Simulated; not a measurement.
# Hg2F4, PBE: a self-consistent calculation at fixed positions

Program: an electronic-structure code (development build), plane waves with its own PAW datasets. The cell is strained, with displaced atoms. It was generated, and needn't be a real material.

## Input

Lengths are in Å, energies in eV and positions fractional. Keys for the starting density, mixing and convergence are left out.

```yaml
crystal:
  lattice:
    - [-2.678665, 0.070567, 2.695711]
    - [2.717557, 0.008875, 2.734602]
    - [-0.061692, 5.669885, 0.079442]
  atoms:
    - { symbol: Hg, position: [0.032485, 0.004098, 0.97085] }
    - { symbol: Hg, position: [0.401879, 0.382054, 0.544451] }
    - { symbol: F, position: [0.027911, 0.509133, 0.26361] }
    - { symbol: F, position: [0.524767, 0.064952, 0.804992] }
    - { symbol: F, position: [0.057397, 0.51659, 0.685671] }
    - { symbol: F, position: [0.451103, 0.052665, 0.265898] }
kpoints:
  mp_grid: { grid: [5, 5, 3], shift: [0.0, 0.0, 0.0] }
magnetization:
  spin_polarized: false
scf:
  occupations: { method: fermi_dirac }
  lower_state_search: "off"
hamiltonian:
  pseudopotentials: { kind: paw }
  xc: pbe
total_charge: 1
basis:
  ecutwfc: 420
```

## Result

- Free energy: -30859.1727 eV per cell, -5143.1955 eV per atom (its zero depends on the PAW datasets)
- Energy extrapolated to zero smearing: -30859.1145 eV per cell
- Valence electrons: 67
- k-points at the start of the run: 38
- Spin: not polarised

Electrons near each atom are the smooth valence density's integral over a sphere (radii in Å: Hg 1.40, F 0.96). The spheres may overlap, only waves up to 11 Å⁻¹ are summed, and the values aren't ionic charges.

| Atom | Electrons |
|---|---|
| Hg 1 | 18.30 |
| Hg 2 | 19.76 |
| F 3 | 6.56 |
| F 4 | 6.74 |
| F 5 | 7.10 |
| F 6 | 6.64 |

Long-wave Fourier components of the smooth valence density, as its integral over the cell times exp(-iG·r), in electrons:

| h k l | d, Å | Re | Im |
|---|---|---|---|
| 0 0 1 | 5.667 | -1.12 | 6.73 |
| 0 1 0 | 3.855 | 3.15 | -13.5 |
| 1 0 0 | 3.798 | 2.32 | -15.3 |
| 1 0 1 | 3.209 | 19.9 | 4.78 |
| 0 1 1 | 3.194 | 28.4 | 6.92 |
| 0 1 -1 | 3.181 | 23.2 | 7.40 |
| 1 0 -1 | 3.104 | 17.6 | 6.90 |
| 0 0 2 | 2.833 | 2.96 | -0.49 |
| 1 1 0 | 2.714 | -5.50 | 14.8 |
| 1 -1 0 | 2.697 | 3.40 | -5.85 |
| 1 1 1 | 2.476 | 3.61 | -7.89 |
| 1 -1 1 | 2.457 | -0.32 | 3.40 |
| 1 1 -1 | 2.421 | 14.3 | -15.8 |
| 1 -1 -1 | 2.414 | 2.71 | -5.71 |

This state isn't known to be the ground state.
